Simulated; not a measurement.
# F6KLuCs2, PBE: a self-consistent calculation at fixed positions

Program: an electronic-structure code (development build), plane waves with its own PAW datasets. The cell is a known structure type with other elements put in, at an estimated volume. It was generated, and needn't be a real material.

## Input

Lengths are in Å, energies in eV and positions fractional. Keys for the starting density, mixing and convergence are left out.

```yaml
crystal:
  lattice:
    - [0.0, 4.550049, 4.550049]
    - [4.550049, 0.0, 4.550049]
    - [4.550049, 4.550049, 0.0]
  atoms:
    - { symbol: F, position: [0.785, 0.215, 0.215] }
    - { symbol: F, position: [0.215, 0.785, 0.215] }
    - { symbol: F, position: [0.215, 0.785, 0.785] }
    - { symbol: F, position: [0.785, 0.215, 0.785] }
    - { symbol: F, position: [0.215, 0.215, 0.785] }
    - { symbol: F, position: [0.785, 0.785, 0.215] }
    - { symbol: K, position: [0.5, 0.5, 0.5] }
    - { symbol: Lu, position: [0.0, 0.0, 0.0] }
    - { symbol: Cs, position: [0.25, 0.25, 0.25] }
    - { symbol: Cs, position: [0.75, 0.75, 0.75] }
kpoints:
  mp_grid: { grid: [4, 4, 4], shift: [0.0, 0.0, 0.0] }
magnetization:
  spin_polarized: false
scf:
  occupations: { method: fermi_dirac, width: 0.0384 }
  lower_state_search: "off"
hamiltonian:
  pseudopotentials: { kind: paw }
  xc: pbe
basis:
  ecutwfc: 420
```

## Result

- Free energy: -32476.2842 eV per cell, -3247.6284 eV per atom (its zero depends on the PAW datasets)
- Energy extrapolated to zero smearing: -32476.2842 eV per cell
- Valence electrons: 94
- k-points at the start of the run: 8
- Spin: not polarised

Electrons near each atom are the smooth valence density's integral over a sphere (radii in Å: F 0.96, K 1.40, Lu 1.40, Cs 1.40). The spheres may overlap, only waves up to 11 Å⁻¹ are summed, and the values aren't ionic charges.

| Atom | Electrons |
|---|---|
| F 1 | 6.78 |
| F 2 | 6.78 |
| F 3 | 6.78 |
| F 4 | 6.78 |
| F 5 | 6.78 |
| F 6 | 6.78 |
| K 7 | 7.88 |
| Lu 8 | 24.29 |
| Cs 9 | 6.71 |
| Cs 10 | 6.71 |

Long-wave Fourier components of the smooth valence density, as its integral over the cell times exp(-iG·r), in electrons:

| h k l | d, Å | Re | Im |
|---|---|---|---|
| 0 1 0 | 5.254 | 23.0 | 0.00 |
| 1 0 0 | 5.254 | 23.0 | 0.00 |
| 1 1 1 | 5.254 | 23.0 | 0.00 |
| 0 0 1 | 5.254 | 23.0 | 0.00 |
| 0 1 1 | 4.550 | 30.8 | 0.00 |
| 1 0 1 | 4.550 | 30.8 | 0.00 |
| 1 1 0 | 4.550 | 30.8 | 0.00 |
| 1 -1 0 | 3.217 | 20.9 | 0.00 |
| 1 2 1 | 3.217 | 20.9 | 0.00 |
| 2 1 1 | 3.217 | 20.9 | 0.00 |
| 0 1 -1 | 3.217 | 20.9 | 0.00 |
| 1 0 -1 | 3.217 | 20.9 | 0.00 |
| 1 1 2 | 3.217 | 20.9 | 0.00 |
| 0 2 1 | 2.744 | 9.88 | 0.00 |

This state isn't known to be the ground state.
